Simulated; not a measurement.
# Ge2Ir2Nd, a composed functional: a self-consistent calculation at fixed positions

Program: an electronic-structure code (development build), plane waves with its own PAW datasets. The cell is a known structure type with other elements put in, then strained and with its atoms displaced. It was generated, and needn't be a real material.

## Input

Lengths are in Å, energies in eV and positions fractional. Keys for the starting density, mixing and convergence are left out.

```yaml
crystal:
  lattice:
    - [-0.019441, 4.037482, 0.012011]
    - [3.995271, -0.019441, 0.023447]
    - [1.958888, 1.994151, -4.956607]
  atoms:
    - { symbol: Ge, position: [0.383574, 0.416025, 0.244446] }
    - { symbol: Ge, position: [0.670708, 0.633963, 0.742471] }
    - { symbol: Ir, position: [0.756916, 0.238472, 0.523514] }
    - { symbol: Ir, position: [0.237385, 0.712836, 0.496192] }
    - { symbol: Nd, position: [0.016618, 0.987979, 0.022639] }
kpoints:
  mp_grid: { grid: [5, 5, 4], shift: [0.0, 0.5, 0.5] }
magnetization:
  spin_polarized: false
scf:
  occupations: { method: gaussian, width: 0.0544 }
  lower_state_search: "off"
hamiltonian:
  pseudopotentials: { kind: paw }
  xc:
    exchange: { pbe: { weight: 1.0, kappa: 1.023, mu: 0.1405 } }
    correlation: lyp
basis:
  ecutwfc: 420
```

## Result

- Free energy: -39351.9793 eV per cell, -7870.3959 eV per atom (its zero depends on the PAW datasets)
- Energy extrapolated to zero smearing: -39351.9636 eV per cell
- Valence electrons: 76
- k-points at the start of the run: 50
- Spin: not polarised

Electrons near each atom are the smooth valence density's integral over a sphere (radii in Å: Ge 1.40, Ir 1.40, Nd 1.40). The spheres may overlap, only waves up to 11 Å⁻¹ are summed, and the values aren't ionic charges.

| Atom | Electrons |
|---|---|
| Ge 1 | 14.06 |
| Ge 2 | 14.17 |
| Ir 3 | 16.49 |
| Ir 4 | 16.74 |
| Nd 5 | 11.71 |

Long-wave Fourier components of the smooth valence density, as its integral over the cell times exp(-iG·r), in electrons:

| h k l | d, Å | Re | Im |
|---|---|---|---|
| 0 0 1 | 4.974 | -17.5 | 0.24 |
| 1 0 0 | 3.749 | -3.44 | 1.42 |
| 1 0 1 | 3.733 | -12.2 | 0.30 |
| 0 1 0 | 3.722 | -10.2 | 2.96 |
| 0 1 1 | 3.692 | -1.24 | 1.39 |
| 1 -1 0 | 2.854 | 5.51 | 1.23 |
| 1 1 1 | 2.826 | 5.65 | -8.38 |
| 1 0 -1 | 2.570 | 19.2 | -2.68 |
| 0 1 -1 | 2.566 | 16.0 | -1.12 |
| 1 0 2 | 2.555 | 19.6 | -3.36 |
| 0 1 2 | 2.537 | 14.5 | -2.19 |
| 0 0 2 | 2.487 | 3.04 | -4.75 |
| 1 -1 1 | 2.480 | 23.9 | -4.58 |
| 1 -1 -1 | 2.471 | 16.9 | -1.15 |

This state isn't known to be the ground state.
